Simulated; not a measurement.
# Cd2Si2Ca, a composed functional: a self-consistent calculation at fixed positions

Program: an electronic-structure code (development build), plane waves with its own PAW datasets. The cell is a known structure type with other elements put in, then strained and with its atoms displaced. It was generated, and needn't be a real material.

## Input

Lengths are in Å, energies in eV and positions fractional. Keys for the starting density, mixing and convergence are left out.

```yaml
crystal:
  lattice:
    - [2.154322, 3.733244, 0.015542]
    - [-2.124047, 3.715765, 0.004829]
    - [0.017507, 0.019219, 7.019488]
  atoms:
    - { symbol: Cd, position: [0.338258, 0.293596, 0.653419] }
    - { symbol: Cd, position: [0.700258, 0.651415, 0.349706] }
    - { symbol: Si, position: [0.297748, 0.33998, 0.24591] }
    - { symbol: Si, position: [0.661932, 0.65864, 0.7776] }
    - { symbol: Ca, position: [0.994921, 0.991869, 0.996318] }
kpoints:
  mp_grid: { grid: [5, 5, 3], shift: [0.5, 0.5, 0.0] }
magnetization:
  spin_polarized: false
scf:
  occupations: { method: fermi_dirac }
  lower_state_search: "off"
hamiltonian:
  pseudopotentials: { kind: paw }
  xc: { exchange: r2scan, correlation: pbe }
basis:
  ecutwfc: 500
```

## Result

- Free energy: -19635.1408 eV per cell, -3927.0282 eV per atom (its zero depends on the PAW datasets)
- Energy extrapolated to zero smearing: -19635.0872 eV per cell
- Valence electrons: 58
- k-points at the start of the run: 38
- Spin: not polarised

Electrons near each atom are the smooth valence density's integral over a sphere (radii in Å: Cd 1.40, Si 1.40, Ca 1.40). The spheres may overlap, only waves up to 11 Å⁻¹ are summed, and the values aren't ionic charges.

| Atom | Electrons |
|---|---|
| Cd 1 | 18.84 |
| Cd 2 | 18.88 |
| Si 3 | 3.36 |
| Si 4 | 3.31 |
| Ca 5 | 8.49 |

Long-wave Fourier components of the smooth valence density, as its integral over the cell times exp(-iG·r), in electrons:

| h k l | d, Å | Re | Im |
|---|---|---|---|
| 0 0 1 | 7.019 | -11.9 | 0.37 |
| 1 1 0 | 3.724 | -14.7 | -0.71 |
| 1 0 0 | 3.723 | -7.56 | 1.56 |
| 0 1 0 | 3.697 | -8.27 | -1.94 |
| 0 0 2 | 3.510 | -6.61 | 0.96 |
| 1 0 1 | 3.299 | 31.2 | -3.47 |
| 1 1 1 | 3.297 | 0.66 | 0.44 |
| 1 1 -1 | 3.283 | 31.9 | 1.59 |
| 1 0 -1 | 3.279 | -5.83 | 2.13 |
| 0 1 -1 | 3.273 | -5.55 | -2.19 |
| 0 1 1 | 3.269 | 31.1 | 5.17 |
| 1 0 2 | 2.563 | -11.9 | 2.79 |
| 1 1 2 | 2.561 | 28.0 | 1.33 |
| 0 1 -2 | 2.547 | 28.8 | 4.68 |

This state isn't known to be the ground state.
